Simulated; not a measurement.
# DySe2Rb, r2SCAN: a self-consistent calculation at fixed positions

Program: an electronic-structure code (development build), plane waves with its own PAW datasets. The cell is a known structure type with other elements put in, at an estimated volume. It was generated, and needn't be a real material.

## Input

Lengths are in Å, energies in eV and positions fractional. Keys for the starting density, mixing and convergence are left out.

```yaml
crystal:
  lattice:
    - [2.09541, 3.629353, 0.0]
    - [-2.09541, 3.629353, 0.0]
    - [0.0, -2.419569, 7.874128]
  atoms:
    - { symbol: Dy, position: [0.5, 0.5, 0.5] }
    - { symbol: Se, position: [0.2312, 0.2312, 0.6936] }
    - { symbol: Se, position: [0.7688, 0.7688, 0.3064] }
    - { symbol: Rb, position: [0.0, 0.0, 0.0] }
kpoints:
  mp_grid: { grid: [5, 5, 3], shift: [0.0, 0.0, 0.5] }
magnetization:
  spin_polarized: false
scf:
  occupations: { method: cold, width: 0.123 }
hamiltonian:
  pseudopotentials: { kind: paw }
  xc: r2scan
basis:
  ecutwfc: 500
```

## Result

- Free energy: -24855.2297 eV per cell, -6213.8074 eV per atom (its zero depends on the PAW datasets)
- Energy extrapolated to zero smearing: -24855.2054 eV per cell
- Valence electrons: 61
- k-points at the start of the run: 24
- Spin: not polarised

Electrons near each atom are the smooth valence density's integral over a sphere (radii in Å: Dy 1.40, Se 1.40, Rb 1.40). The spheres may overlap, only waves up to 11 Å⁻¹ are summed, and the values aren't ionic charges.

| Atom | Electrons |
|---|---|
| Dy 1 | 17.76 |
| Se 2 | 15.15 |
| Se 3 | 15.15 |
| Rb 4 | 7.46 |

Long-wave Fourier components of the smooth valence density, as its integral over the cell times exp(-iG·r), in electrons:

| h k l | d, Å | Re | Im |
|---|---|---|---|
| 0 0 1 | 7.874 | -21.0 | 0.00 |
| 0 0 2 | 3.937 | 0.84 | 0.00 |
| 1 0 0 | 3.587 | -6.05 | 0.00 |
| 0 1 0 | 3.587 | -6.05 | 0.00 |
| 1 1 -1 | 3.587 | -6.04 | 0.00 |
| 1 0 -1 | 3.469 | -4.56 | 0.00 |
| 0 1 -1 | 3.469 | -4.56 | 0.00 |
| 1 1 0 | 3.469 | -4.55 | 0.00 |
| 0 1 1 | 3.092 | 37.1 | 0.00 |
| 1 0 1 | 3.092 | 37.1 | 0.00 |
| 1 1 -2 | 3.092 | 37.1 | 0.00 |
| 1 0 -2 | 2.878 | 3.58 | 0.00 |
| 0 1 -2 | 2.878 | 3.58 | 0.00 |
| 1 1 1 | 2.878 | 3.58 | 0.00 |

This state isn't known to be the ground state.
